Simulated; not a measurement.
# Eu2S4P2, PBE +U: a self-consistent calculation at fixed positions

Program: an electronic-structure code (development build), plane waves with its own PAW datasets. The cell is a known structure type with other elements put in, then strained and with its atoms displaced. It was generated, and needn't be a real material.

## Input

Lengths are in Å, energies in eV and positions fractional. Keys for the starting density, mixing and convergence are left out.

```yaml
crystal:
  lattice:
    - [4.359468, 0.008188, -0.037911]
    - [0.008188, 4.235424, -0.032373]
    - [-0.084216, -0.071915, 9.805078]
  atoms:
    - { symbol: Eu, position: [0.502771, 0.98514, 0.19132], spin: 7.0 }
    - { symbol: Eu, position: [0.034402, 0.503535, 0.834643], spin: 7.0 }
    - { symbol: S, position: [0.04735, 0.972934, 0.488969] }
    - { symbol: S, position: [0.546386, 0.434052, 0.483637] }
    - { symbol: P, position: [0.007137, 0.470824, 0.353246] }
    - { symbol: P, position: [0.516612, 0.054522, 0.638017] }
    - { symbol: S, position: [0.969683, 0.040554, 0.015508] }
    - { symbol: S, position: [0.471467, 0.541755, 0.989242] }
kpoints:
  mp_grid: { grid: [4, 4, 2], shift: [0.5, 0.5, 0.5] }
magnetization:
  spin_polarized: true
scf:
  occupations: { method: fermi_dirac, width: 0.0737 }
hamiltonian:
  pseudopotentials: { kind: paw }
  xc: pbe
  hubbard:
    sites: [{ species: Eu, l: f, u_eff: 2.66 }]
    projectors: all-electron-ortho-atomic
basis:
  ecutwfc: 420
```

## Result

- Free energy: -22654.6261 eV per cell, -2831.8283 eV per atom (its zero depends on the PAW datasets)
- Energy extrapolated to zero smearing: -22654.5709 eV per cell
- Valence electrons: 68
- k-points at the start of the run: 16
- Spin: collinear
- Total spin moment of the cell: about 13.5 μB

Electrons near each atom are the smooth valence density's integral over a sphere (radii in Å: Eu 1.40, S 1.32, P 1.39). The spheres may overlap, only waves up to 11 Å⁻¹ are summed, and the values aren't ionic charges. The spin moments are the program's own, from other spheres that don't overlap.

| Atom | Electrons | Spin moment, μB |
|---|---|---|
| Eu 1 | 14.84 | 6.67 |
| Eu 2 | 14.95 | 6.50 |
| S 3 | 5.19 | 0.03 |
| S 4 | 5.30 | 0.01 |
| P 5 | 4.26 | 0.01 |
| P 6 | 4.28 | 0.03 |
| S 7 | 5.35 | -0.15 |
| S 8 | 5.42 | -0.14 |

Long-wave Fourier components of the smooth valence density, as its integral over the cell times exp(-iG·r), in electrons:

| h k l | d, Å | Re | Im |
|---|---|---|---|
| 0 0 1 | 9.803 | 8.27 | -2.38 |
| 0 0 2 | 4.902 | -0.05 | 3.81 |
| 1 0 0 | 4.359 | -0.34 | -2.28 |
| 0 1 0 | 4.235 | 0.13 | -1.03 |
| 1 0 -1 | 4.009 | -0.49 | -17.7 |
| 1 0 1 | 3.958 | 3.95 | 15.0 |
| 0 1 -1 | 3.909 | -2.95 | 19.9 |
| 0 1 1 | 3.867 | -1.25 | -15.3 |
| 1 0 -2 | 3.285 | -0.03 | -17.9 |
| 0 0 3 | 3.268 | -15.9 | 3.51 |
| 1 0 2 | 3.230 | 5.08 | 19.4 |
| 0 1 -2 | 3.228 | -2.29 | 19.7 |
| 0 1 2 | 3.181 | -2.04 | -21.5 |
| 1 1 0 | 3.043 | -12.1 | 1.71 |

This state isn't known to be the ground state.
